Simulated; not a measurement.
# Ni2SmSb2, PBE: a self-consistent calculation at fixed positions

Program: an electronic-structure code (development build), plane waves with its own PAW datasets. The cell is a known structure type with other elements put in, then strained and with its atoms displaced. It was generated, and needn't be a real material.

## Input

Lengths are in Å, energies in eV and positions fractional. Keys for the starting density, mixing and convergence are left out.

```yaml
crystal:
  lattice:
    - [0.019537, 4.232481, 0.014568]
    - [4.29955, 0.019537, -0.012002]
    - [2.173942, 2.108533, -5.119525]
  atoms:
    - { symbol: Ni, position: [0.801631, 0.227502, 0.461352] }
    - { symbol: Ni, position: [0.201786, 0.750824, 0.525737] }
    - { symbol: Sm, position: [0.036949, 0.053059, 0.967905] }
    - { symbol: Sb, position: [0.458865, 0.385443, 0.214071] }
    - { symbol: Sb, position: [0.661437, 0.639448, 0.806924] }
kpoints:
  mp_grid: { grid: [5, 5, 4], shift: [0.0, 0.5, 0.0] }
magnetization:
  spin_polarized: true
scf:
  occupations: { method: fermi_dirac, width: 0.0321 }
hamiltonian:
  pseudopotentials: { kind: paw }
  xc: pbe
basis:
  ecutwfc: 420
```

## Result

- Free energy: -32889.5763 eV per cell, -6577.9153 eV per atom (its zero depends on the PAW datasets)
- Energy extrapolated to zero smearing: -32889.5613 eV per cell
- Valence electrons: 82
- k-points at the start of the run: 51
- Spin: collinear
- Total spin moment of the cell: about 5.7 μB

Electrons near each atom are the smooth valence density's integral over a sphere (radii in Å: Ni 1.38, Sm 1.40, Sb 1.40). The spheres may overlap, only waves up to 11 Å⁻¹ are summed, and the values aren't ionic charges. The spin moments are the program's own, from other spheres that don't overlap.

| Atom | Electrons | Spin moment, μB |
|---|---|---|
| Ni 1 | 17.79 | -0.04 |
| Ni 2 | 17.81 | -0.05 |
| Sm 3 | 13.87 | 5.55 |
| Sb 4 | 13.94 | -0.01 |
| Sb 5 | 14.02 | -0.01 |

Long-wave Fourier components of the smooth valence density, as its integral over the cell times exp(-iG·r), in electrons:

| h k l | d, Å | Re | Im |
|---|---|---|---|
| 0 0 1 | 5.121 | -12.5 | 0.78 |
| 0 1 1 | 3.972 | -16.4 | 0.38 |
| 0 1 0 | 3.956 | -2.48 | -2.26 |
| 1 0 0 | 3.921 | 3.96 | 3.81 |
| 1 0 1 | 3.902 | -8.00 | 6.93 |
| 1 1 1 | 3.030 | -3.71 | -14.7 |
| 1 -1 0 | 3.002 | 0.23 | -2.33 |
| 0 1 2 | 2.681 | 22.4 | 1.69 |
| 0 1 -1 | 2.666 | 17.7 | -3.94 |
| 1 0 -1 | 2.666 | -0.61 | -4.25 |
| 1 0 2 | 2.648 | 9.88 | -1.49 |
| 1 1 0 | 2.609 | 32.9 | -3.53 |
| 1 1 2 | 2.607 | 37.8 | -1.51 |
| 1 -1 -1 | 2.600 | 34.9 | -4.78 |

This state isn't known to be the ground state. An open f shell has many self-consistent states, and a run often ends in a higher one.
